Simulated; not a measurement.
# CuPbTb2, PBE +U: a self-consistent calculation at fixed positions

Program: an electronic-structure code (development build), plane waves with its own PAW datasets. The cell is a known structure type with other elements put in, then strained and with its atoms displaced. It was generated, and needn't be a real material.

## Input

Lengths are in Å, energies in eV and positions fractional. Keys for the starting density, mixing and convergence are left out.

```yaml
crystal:
  lattice:
    - [-0.005719, 3.775532, 3.745917]
    - [3.762286, 0.012871, 3.727327]
    - [3.865681, 3.860337, -0.090525]
  atoms:
    - { symbol: Cu, position: [0.069651, 0.026125, 0.957105], spin: 1, spin_axis: [0.53608, 0.8049, 0.25447] }
    - { symbol: Pb, position: [0.469674, 0.470626, 0.563465] }
    - { symbol: Tb, position: [0.258989, 0.25143, 0.231079], spin: 6, spin_axis: [-0.8117, -0.40305, 0.42272] }
    - { symbol: Tb, position: [0.771423, 0.798442, 0.762167], spin: 6, spin_axis: [0.53608, 0.8049, 0.25447] }
kpoints:
  mp_grid: { grid: [4, 4, 4], shift: [0.5, 0.5, 0.0] }
magnetization:
  noncollinear: true
  spin_orbit: false
scf:
  occupations: { method: gaussian, width: 0.1147 }
hamiltonian:
  pseudopotentials: { kind: paw }
  xc: pbe
  hubbard:
    projectors: all-electron-ortho-atomic
    sites: [{ species: Tb, l: f, u_eff: 5.54 }]
basis:
  ecutwfc: 420
```

## Result

- Free energy: -38418.9231 eV per cell, -9604.7308 eV per atom (its zero depends on the PAW datasets)
- Energy extrapolated to zero smearing: -38418.9161 eV per cell
- Valence electrons: 71
- k-points at the start of the run: 64
- Spin: spinor wavefunctions
- Total spin moment of the cell: about (-4.4, 6.2, 10.6) μB

Electrons near each atom are the smooth valence density's integral over a sphere (radii in Å: Cu 1.40, Pb 1.40, Tb 1.40). The spheres may overlap, only waves up to 11 Å⁻¹ are summed, and the values aren't ionic charges. The spin moments are the program's own, under a smooth weight round each atom that overlaps its neighbours', so an atom can show some of a neighbour's spin and they needn't add up to the total.

| Atom | Electrons | Spin moment (x, y, z), μB |
|---|---|---|
| Cu 1 | 18.26 | 0.00, 0.00, 0.01 |
| Pb 2 | 12.22 | 0.01, -0.01, -0.02 |
| Tb 3 | 16.65 | -2.02, 2.83, 4.86 |
| Tb 4 | 16.69 | -2.03, 2.83, 4.86 |

Eigenvalues of the Hubbard occupation matrices (spin and orbital together):

- Tb 3 4f: 0.00 0.00 0.00 0.00 0.00 0.00 1.00 1.00 1.00 1.00 1.00 1.00 1.00 1.00
- Tb 4 4f: 0.00 0.00 0.00 0.00 0.00 0.01 1.00 1.00 1.00 1.00 1.00 1.00 1.00 1.00

Long-wave Fourier components of the smooth valence density, as its integral over the cell times exp(-iG·r), in electrons:

| h k l | d, Å | Re | Im |
|---|---|---|---|
| 0 0 1 | 4.499 | 9.46 | 8.53 |
| 1 0 0 | 4.368 | 6.18 | -9.07 |
| 1 1 1 | 4.358 | -2.41 | -3.31 |
| 0 1 0 | 4.339 | 10.6 | -5.22 |
| 0 1 1 | 3.815 | -0.76 | 3.22 |
| 1 0 1 | 3.810 | -1.63 | -2.66 |
| 1 1 0 | 3.780 | -3.62 | 0.96 |
| 1 1 2 | 2.730 | 39.2 | -7.75 |
| 1 0 -1 | 2.724 | 37.0 | -7.75 |
| 0 1 -1 | 2.708 | 38.7 | -5.87 |
| 1 -1 0 | 2.662 | 40.2 | -2.43 |
| 2 1 1 | 2.659 | 34.8 | -14.7 |
| 1 2 1 | 2.648 | 35.7 | -12.5 |
| 0 1 2 | 2.337 | 1.30 | 8.42 |

This state isn't known to be the ground state. An open f shell has many self-consistent states, and a run often ends in a higher one.
